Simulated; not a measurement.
# Gd2Mn2Si2, r2SCAN: a self-consistent calculation at fixed positions

Program: an electronic-structure code (development build), plane waves with its own PAW datasets. The cell is strained, with displaced atoms. It was generated, and needn't be a real material.

## Input

Lengths are in Å, energies in eV and positions fractional. Keys for the starting density, mixing and convergence are left out.

```yaml
crystal:
  lattice:
    - [3.965983, 0.036153, -0.115009]
    - [0.036153, 3.86455, -0.012561]
    - [-0.205046, -0.022395, 6.885072]
  atoms:
    - { symbol: Gd, position: [0.262339, 0.264158, 0.634809] }
    - { symbol: Gd, position: [0.719223, 0.741567, 0.338799] }
    - { symbol: Mn, position: [0.736469, 0.273617, 0.011793] }
    - { symbol: Mn, position: [0.237192, 0.739553, 0.010108] }
    - { symbol: Si, position: [0.248822, 0.283568, 0.219592] }
    - { symbol: Si, position: [0.749093, 0.73174, 0.776508] }
kpoints:
  mp_grid: { grid: [5, 5, 3], shift: [0.0, 0.0, 0.0] }
magnetization:
  spin_polarized: true
scf:
  occupations: { method: fermi_dirac }
hamiltonian:
  pseudopotentials: { kind: paw }
  xc: r2scan
basis:
  ecutwfc: 500
```

## Result

- Free energy: -27781.4006 eV per cell, -4630.2334 eV per atom (its zero depends on the PAW datasets)
- Energy extrapolated to zero smearing: -27781.3524 eV per cell
- Valence electrons: 74
- k-points at the start of the run: 38
- Spin: collinear
- Total spin moment of the cell: about -15.5 μB

Electrons near each atom are the smooth valence density's integral over a sphere (radii in Å: Gd 1.40, Mn 1.40, Si 1.40). The spheres may overlap, only waves up to 11 Å⁻¹ are summed, and the values aren't ionic charges. The spin moments are the program's own, from other spheres that don't overlap.

| Atom | Electrons | Spin moment, μB |
|---|---|---|
| Gd 1 | 15.86 | -7.21 |
| Gd 2 | 15.95 | -7.17 |
| Mn 3 | 14.65 | 3.20 |
| Mn 4 | 14.66 | -3.16 |
| Si 5 | 3.91 | 0.04 |
| Si 6 | 3.65 | 0.04 |

Long-wave Fourier components of the smooth valence density, as the integral over the cell of the density times exp(-iG·r), in electrons:

| h k l | d, Å | Re | Im |
|---|---|---|---|
| 0 0 1 | 6.876 | 9.85 | -3.48 |
| 1 0 0 | 3.960 | -3.54 | -0.20 |
| 0 1 0 | 3.864 | -5.02 | 0.19 |
| 1 0 -1 | 3.522 | -13.7 | 0.39 |
| 0 0 2 | 3.438 | 12.6 | -4.25 |
| 0 1 -1 | 3.377 | -16.7 | 1.45 |
| 0 1 1 | 3.360 | 13.7 | 1.60 |
| 1 0 1 | 3.348 | 16.9 | 2.78 |
| 1 1 0 | 2.791 | -1.08 | 0.15 |
| 1 -1 0 | 2.741 | 1.35 | -0.90 |
| 1 0 -2 | 2.675 | 18.6 | -2.06 |
| 1 1 -1 | 2.628 | 32.0 | 1.50 |
| 1 -1 -1 | 2.579 | -29.9 | -3.46 |
| 0 1 -2 | 2.576 | 16.0 | -3.42 |

This state isn't known to be the ground state.
